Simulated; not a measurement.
# Dy4Pd4Al2, PBE: a self-consistent calculation at fixed positions

Program: an electronic-structure code (development build), plane waves with its own PAW datasets. The cell is a known structure type with other elements put in, at an estimated volume. It was generated, and needn't be a real material.

## Input

Lengths are in Å, energies in eV and positions fractional. Keys for the starting density, mixing and convergence are left out.

```yaml
crystal:
  lattice:
    - [-5.10248716, 0.0, 2.96105391]
    - [5.10248716, 0.0, 2.96105391]
    - [0.0, 7.63445101, 2.96105391]
  atoms:
    - { symbol: Dy, position: [0.30638, 0.6416, 0.09872], spin: 5.0 }
    - { symbol: Dy, position: [0.74032, 0.4051, 0.90128], spin: -5.0 }
    - { symbol: Dy, position: [0.3916, 0.55638, 0.59872], spin: 5.0 }
    - { symbol: Dy, position: [0.1551, 0.99032, 0.40128], spin: -5.0 }
    - { symbol: Pd, position: [0.74642, 0.069, 0.24458], spin: 1.0 }
    - { symbol: Pd, position: [0.31358, 0.991, 0.75542], spin: -1.0 }
    - { symbol: Pd, position: [0.819, 0.99642, 0.74458], spin: 1.0 }
    - { symbol: Pd, position: [0.741, 0.56358, 0.25542], spin: -1.0 }
    - { symbol: Al, position: [0.0, 0.0, 0.0], spin: 0.0 }
    - { symbol: Al, position: [0.75, 0.25, 0.5], spin: 0.0 }
kpoints:
  mp_grid: { grid: [4, 4, 3], shift: [0.0, 0.0, 0.0] }
magnetization:
  spin_polarized: true
scf:
  occupations: { method: gaussian, width: 0.0145 }
hamiltonian:
  pseudopotentials: { kind: paw }
  xc: pbe
basis:
  ecutwfc: 420
```

## Result

- Free energy: -71395.6696 eV per cell, -7139.5670 eV per atom (its zero depends on the PAW datasets)
- Energy extrapolated to zero smearing: -71395.6672 eV per cell
- Valence electrons: 158
- k-points at the start of the run: 17
- Spin: collinear
- Total spin moment of the cell: about 0.0 μB

Electrons near each atom are the smooth valence density's integral over a sphere (radii in Å: Dy 1.40, Pd 1.40, Al 1.40). The spheres may overlap, only waves up to 11 Å⁻¹ are summed, and the values aren't ionic charges. The spin moments are the program's own, from other spheres that don't overlap.

| Atom | Electrons | Spin moment, μB |
|---|---|---|
| Dy 1 | 17.74 | 4.57 |
| Dy 2 | 17.74 | -4.57 |
| Dy 3 | 17.74 | 4.57 |
| Dy 4 | 17.74 | -4.57 |
| Pd 5 | 17.36 | 0.00 |
| Pd 6 | 17.36 | 0.00 |
| Pd 7 | 17.36 | 0.00 |
| Pd 8 | 17.36 | 0.00 |
| Al 9 | 2.26 | 0.00 |
| Al 10 | 2.26 | 0.00 |

Long-wave Fourier components of the smooth valence density, as its integral over the cell times exp(-iG·r), in electrons:

| h k l | d, Å | Re | Im |
|---|---|---|---|
| 0 1 0 | 4.856 | 9.12 | 9.17 |
| 0 1 1 | 4.856 | -9.17 | 9.12 |
| 1 0 0 | 4.856 | -9.17 | 9.12 |
| 1 0 1 | 4.856 | 9.12 | 9.17 |
| 1 -1 1 | 4.242 | -23.7 | 0.00 |
| 1 -1 -1 | 4.242 | -23.7 | 0.00 |
| 0 0 2 | 3.817 | -33.4 | 0.00 |
| 0 1 2 | 3.610 | -10.7 | 22.9 |
| 0 1 -1 | 3.610 | -22.9 | -10.7 |
| 1 0 2 | 3.610 | -22.9 | -10.7 |
| 1 0 -1 | 3.610 | -10.7 | 22.9 |
| 1 -1 2 | 3.057 | 44.4 | 0.00 |
| 1 -1 -2 | 3.057 | -44.4 | 0.00 |
| 1 -2 0 | 2.896 | 9.46 | -5.28 |

This state isn't known to be the ground state. An open f shell has many self-consistent states, and a run often ends in a higher one.
